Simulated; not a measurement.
# NiMo, PBE: a self-consistent calculation at fixed positions

Program: an electronic-structure code (development build), plane waves with its own PAW datasets. The cell is a known structure type with other elements put in, then strained and with its atoms displaced. It was generated, and needn't be a real material.

## Input

Lengths are in Å, energies in eV and positions fractional. Keys for the starting density, mixing and convergence are left out.

```yaml
crystal:
  lattice:
    - [2.910294, -0.010754, -0.007922]
    - [-0.010754, 2.955515, -0.006068]
    - [-0.008843, -0.006774, 3.272807]
  atoms:
    - { symbol: Ni, position: [0.512007, 0.551114, 0.447783] }
    - { symbol: Mo, position: [0.114308, 0.055218, 0.933908] }
kpoints:
  mp_grid: { grid: [6, 6, 6], shift: [0.5, 0.0, 0.5] }
magnetization:
  spin_polarized: false
scf:
  occupations: { method: fermi_dirac }
  lower_state_search: "off"
hamiltonian:
  pseudopotentials: { kind: paw }
  xc: pbe
basis:
  ecutwfc: 420
```

## Result

- Free energy: -10795.1936 eV per cell, -5397.5968 eV per atom (its zero depends on the PAW datasets)
- Energy extrapolated to zero smearing: -10795.1505 eV per cell
- Valence electrons: 32
- k-points at the start of the run: 108
- Spin: not polarised

Electrons near each atom are the smooth valence density's integral over a sphere (radii in Å: Ni 1.38, Mo 1.40). The spheres may overlap, only waves up to 11 Å⁻¹ are summed, and the values aren't ionic charges.

| Atom | Electrons |
|---|---|
| Ni 1 | 18.00 |
| Mo 2 | 12.66 |

Long-wave Fourier components of the smooth valence density, as the integral over the cell of the density times exp(-iG·r), in electrons:

| h k l | d, Å | Re | Im |
|---|---|---|---|
| 0 0 1 | 3.273 | -5.73 | -1.17 |
| 0 1 0 | 2.955 | -5.72 | 1.70 |
| 1 0 0 | 2.910 | -7.81 | -3.92 |
| 0 1 -1 | 2.198 | 12.6 | -10.3 |
| 0 1 1 | 2.189 | 16.2 | 0.42 |
| 1 0 -1 | 2.181 | 12.4 | -8.91 |
| 1 0 1 | 2.169 | 15.5 | 1.31 |
| 1 -1 0 | 2.081 | 14.7 | 0.96 |
| 1 1 0 | 2.066 | 12.1 | -8.10 |
| 1 -1 -1 | 1.757 | -6.86 | -1.59 |
| 1 -1 1 | 1.756 | -4.44 | -4.86 |
| 1 1 -1 | 1.752 | -6.60 | 2.81 |
| 1 1 1 | 1.742 | -6.54 | -1.34 |
| 0 0 2 | 1.636 | 8.76 | 7.37 |

This state isn't known to be the ground state. Spin polarisation was switched off, and a magnetic state may lie much lower.
